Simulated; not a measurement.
# Na6Lu2, a composed functional: a self-consistent calculation at fixed positions

Program: an electronic-structure code (development build), plane waves with its own PAW datasets. The cell is a known structure type with other elements put in, at an estimated volume. It was generated, and needn't be a real material.

## Input

Lengths are in Å, energies in eV and positions fractional. Keys for the starting density, mixing and convergence are left out.

```yaml
crystal:
  lattice:
    - [3.49362, 5.145995, 0.0]
    - [3.49362, -5.145995, 0.0]
    - [0.0, 0.0, -4.668925]
  atoms:
    - { symbol: Na, position: [0.3079, 0.1179, 0.75] }
    - { symbol: Na, position: [0.6921, 0.8821, 0.25] }
    - { symbol: Na, position: [0.1179, 0.3079, 0.25] }
    - { symbol: Na, position: [0.8821, 0.6921, 0.75] }
    - { symbol: Lu, position: [0.3679, 0.6321, 0.75] }
    - { symbol: Lu, position: [0.6321, 0.3679, 0.25] }
    - { symbol: Na, position: [0.8249, 0.1751, 0.75] }
    - { symbol: Na, position: [0.1751, 0.8249, 0.25] }
kpoints:
  mp_grid: { grid: [2, 2, 3], shift: [0, 0, 0] }
magnetization:
  spin_polarized: false
scf:
  occupations: { method: fermi_dirac }
hamiltonian:
  pseudopotentials: { kind: paw }
  xc: { preset: r2scan0, exx: 0.365 }
basis:
  ecutwfc: 500
```

## Result

The hybrid ran on the mesh above. Its free energy and density were then corrected to a 3×3×4 mesh, by adding the change that an r2SCAN run showed between the two meshes.

- Free energy: -38396.2209 eV per cell, -4799.5276 eV per atom (its zero depends on the PAW datasets)
- Valence electrons: 104
- k-points at the start of the run: 6
- Spin: not polarised

Electrons near each atom are the smooth valence density's integral over a sphere (radii in Å: Na 1.40, Lu 1.40). The spheres may overlap, only waves up to 11 Å⁻¹ are summed, and the values aren't ionic charges.

| Atom | Electrons |
|---|---|
| Na 1 | 8.58 |
| Na 2 | 8.58 |
| Na 3 | 8.58 |
| Na 4 | 8.58 |
| Lu 5 | 22.80 |
| Lu 6 | 22.80 |
| Na 7 | 8.53 |
| Na 8 | 8.53 |

Long-wave Fourier components of the smooth valence density, as its integral over the cell times exp(-iG·r), in electrons:

| h k l | d, Å | Re | Im |
|---|---|---|---|
| 1 0 0 | 5.781 | -16.4 | 0.00 |
| 0 1 0 | 5.781 | -16.4 | 0.00 |
| 1 -1 0 | 5.146 | -1.48 | 0.00 |
| 1 0 1 | 3.632 | 18.7 | 0.00 |
| 1 0 -1 | 3.632 | -18.7 | 0.00 |
| 0 1 1 | 3.632 | -18.7 | 0.00 |
| 0 1 -1 | 3.632 | 18.7 | 0.00 |
| 1 1 0 | 3.494 | 25.8 | 0.00 |
| 1 -1 1 | 3.458 | -21.8 | 0.00 |
| 1 -1 -1 | 3.458 | 21.8 | 0.00 |
| 2 -1 0 | 3.079 | 12.9 | 0.00 |
| 1 -2 0 | 3.079 | 12.9 | 0.00 |
| 2 0 0 | 2.890 | -19.0 | 0.00 |
| 0 2 0 | 2.890 | -19.0 | 0.00 |

This state isn't known to be the ground state.
